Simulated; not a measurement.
# K3MgTa2O9, r2SCAN: a self-consistent calculation at fixed positions

Program: an electronic-structure code (development build), plane waves with its own PAW datasets. The cell is a known structure type with other elements put in, then strained and with its atoms displaced. It was generated, and needn't be a real material.

## Input

Lengths are in Å, energies in eV and positions fractional. Keys for the starting density, mixing and convergence are left out.

```yaml
crystal:
  lattice:
    - [5.856528, -0.018214, -0.004649]
    - [-2.944033, 5.082765, 0.015632]
    - [-0.005712, 0.01888, 7.177247]
  atoms:
    - { symbol: K, position: [0.300965, 0.657662, 0.660872] }
    - { symbol: K, position: [0.664829, 0.33137, 0.332094] }
    - { symbol: K, position: [0.019765, 0.016098, 0.019099] }
    - { symbol: Mg, position: [0.000594, 0.031809, 0.501708] }
    - { symbol: Ta, position: [0.334024, 0.673272, 0.186211] }
    - { symbol: Ta, position: [0.650434, 0.341065, 0.832761] }
    - { symbol: O, position: [0.50623, 0.995646, 0.007873] }
    - { symbol: O, position: [0.011734, 0.491303, 0.995065] }
    - { symbol: O, position: [0.487268, 0.504082, 0.971913] }
    - { symbol: O, position: [0.161135, 0.331, 0.303556] }
    - { symbol: O, position: [0.647398, 0.81679, 0.300195] }
    - { symbol: O, position: [0.181997, 0.836564, 0.335131] }
    - { symbol: O, position: [0.335461, 0.172502, 0.707346] }
    - { symbol: O, position: [0.82792, 0.662665, 0.66983] }
    - { symbol: O, position: [0.855088, 0.183609, 0.664362] }
kpoints:
  mp_grid: { grid: [4, 4, 3], shift: [0.5, 0.0, 0.5] }
magnetization:
  spin_polarized: false
scf:
  occupations: { method: gaussian, width: 0.0427 }
  lower_state_search: "off"
hamiltonian:
  pseudopotentials: { kind: paw }
  xc: r2scan
basis:
  ecutwfc: 500
```

## Result

- Free energy: -31569.5410 eV per cell, -2104.6361 eV per atom (its zero depends on the PAW datasets)
- Energy extrapolated to zero smearing: -31569.5374 eV per cell
- Valence electrons: 117
- k-points at the start of the run: 24
- Spin: not polarised

Electrons near each atom are the smooth valence density's integral over a sphere (radii in Å: K 1.40, Mg 1.40, Ta 1.40, O 0.95). The spheres may overlap, only waves up to 11 Å⁻¹ are summed, and the values aren't ionic charges.

| Atom | Electrons |
|---|---|
| K 1 | 7.88 |
| K 2 | 7.86 |
| K 3 | 7.89 |
| Mg 4 | 9.36 |
| Ta 5 | 12.05 |
| Ta 6 | 11.69 |
| O 7 | 5.64 |
| O 8 | 5.61 |
| O 9 | 5.68 |
| O 10 | 5.70 |
| O 11 | 5.77 |
| O 12 | 5.66 |
| O 13 | 5.72 |
| O 14 | 5.58 |
| O 15 | 5.57 |

Long-wave Fourier components of the smooth valence density, as its integral over the cell times exp(-iG·r), in electrons:

| h k l | d, Å | Re | Im |
|---|---|---|---|
| 0 0 1 | 7.177 | 3.77 | -1.04 |
| 1 -1 0 | 5.086 | -1.39 | 2.31 |
| 0 1 0 | 5.074 | -2.79 | -2.44 |
| 1 0 0 | 5.059 | -1.24 | -3.54 |
| 1 -1 -1 | 4.157 | -20.9 | -2.76 |
| 0 1 1 | 4.153 | 3.86 | -3.32 |
| 1 -1 1 | 4.142 | 6.46 | 0.88 |
| 1 0 1 | 4.137 | -21.9 | -0.42 |
| 0 1 -1 | 4.133 | -21.1 | 2.27 |
| 1 0 -1 | 4.132 | -1.01 | -1.25 |
| 0 0 2 | 3.589 | -6.60 | 0.14 |
| 1 -1 -2 | 2.938 | -3.88 | 0.69 |
| 0 1 2 | 2.937 | 21.5 | -4.53 |
| 1 -2 0 | 2.937 | 20.3 | 4.13 |

This state isn't known to be the ground state.
